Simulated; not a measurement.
# TbSi2Ag2, PBE: a self-consistent calculation at fixed positions

Program: an electronic-structure code (development build), plane waves with its own PAW datasets. The cell is strained, with displaced atoms. It was generated, and needn't be a real material.

## Input

Lengths are in Å, energies in eV and positions fractional. Keys for the starting density, mixing and convergence are left out.

```yaml
crystal:
  lattice:
    - [-0.152949, 4.286995, -0.010522]
    - [4.23907, -0.152949, -0.067395]
    - [2.130549, 2.080683, -5.382192]
  atoms:
    - { symbol: Tb, position: [0.977876, 0.986336, 0.007502] }
    - { symbol: Si, position: [0.404274, 0.330144, 0.258946] }
    - { symbol: Si, position: [0.57764, 0.609862, 0.746249] }
    - { symbol: Ag, position: [0.780045, 0.24666, 0.482327] }
    - { symbol: Ag, position: [0.208012, 0.73401, 0.561802] }
kpoints:
  mp_grid: { grid: [5, 5, 4], shift: [0.5, 0.0, 0.0] }
magnetization:
  spin_polarized: false
scf:
  occupations: { method: gaussian, width: 0.0167 }
  lower_state_search: "off"
hamiltonian:
  pseudopotentials: { kind: paw }
  xc: pbe
basis:
  ecutwfc: 420
```

## Result

- Free energy: -26391.7853 eV per cell, -5278.3571 eV per atom (its zero depends on the PAW datasets)
- Energy extrapolated to zero smearing: -26391.7844 eV per cell
- Valence electrons: 65
- k-points at the start of the run: 51
- Spin: not polarised

Electrons near each atom are the smooth valence density's integral over a sphere (radii in Å: Tb 1.40, Si 1.40, Ag 1.40). The spheres may overlap, only waves up to 11 Å⁻¹ are summed, and the values aren't ionic charges.

| Atom | Electrons |
|---|---|
| Tb 1 | 16.79 |
| Si 2 | 3.39 |
| Si 3 | 3.57 |
| Ag 4 | 18.35 |
| Ag 5 | 18.44 |

Long-wave Fourier components of the smooth valence density, as its integral over the cell times exp(-iG·r), in electrons:

| h k l | d, Å | Re | Im |
|---|---|---|---|
| 0 0 1 | 5.341 | -16.1 | 3.68 |
| 1 0 1 | 3.981 | 12.7 | 1.13 |
| 0 1 1 | 3.977 | 4.85 | 0.52 |
| 1 0 0 | 3.963 | 17.1 | 1.99 |
| 0 1 0 | 3.889 | 10.1 | 0.64 |
| 1 -1 0 | 3.122 | -11.3 | 0.94 |
| 1 1 1 | 2.905 | -11.7 | 3.44 |
| 0 1 2 | 2.769 | 22.3 | -2.19 |
| 1 0 2 | 2.746 | 6.07 | 2.06 |
| 1 0 -1 | 2.728 | 0.86 | 0.17 |
| 1 -1 -1 | 2.718 | 32.1 | 3.43 |
| 0 1 -1 | 2.681 | 18.1 | 2.94 |
| 1 -1 1 | 2.673 | 32.7 | -3.55 |
| 0 0 2 | 2.671 | 28.4 | -6.46 |

This state isn't known to be the ground state.
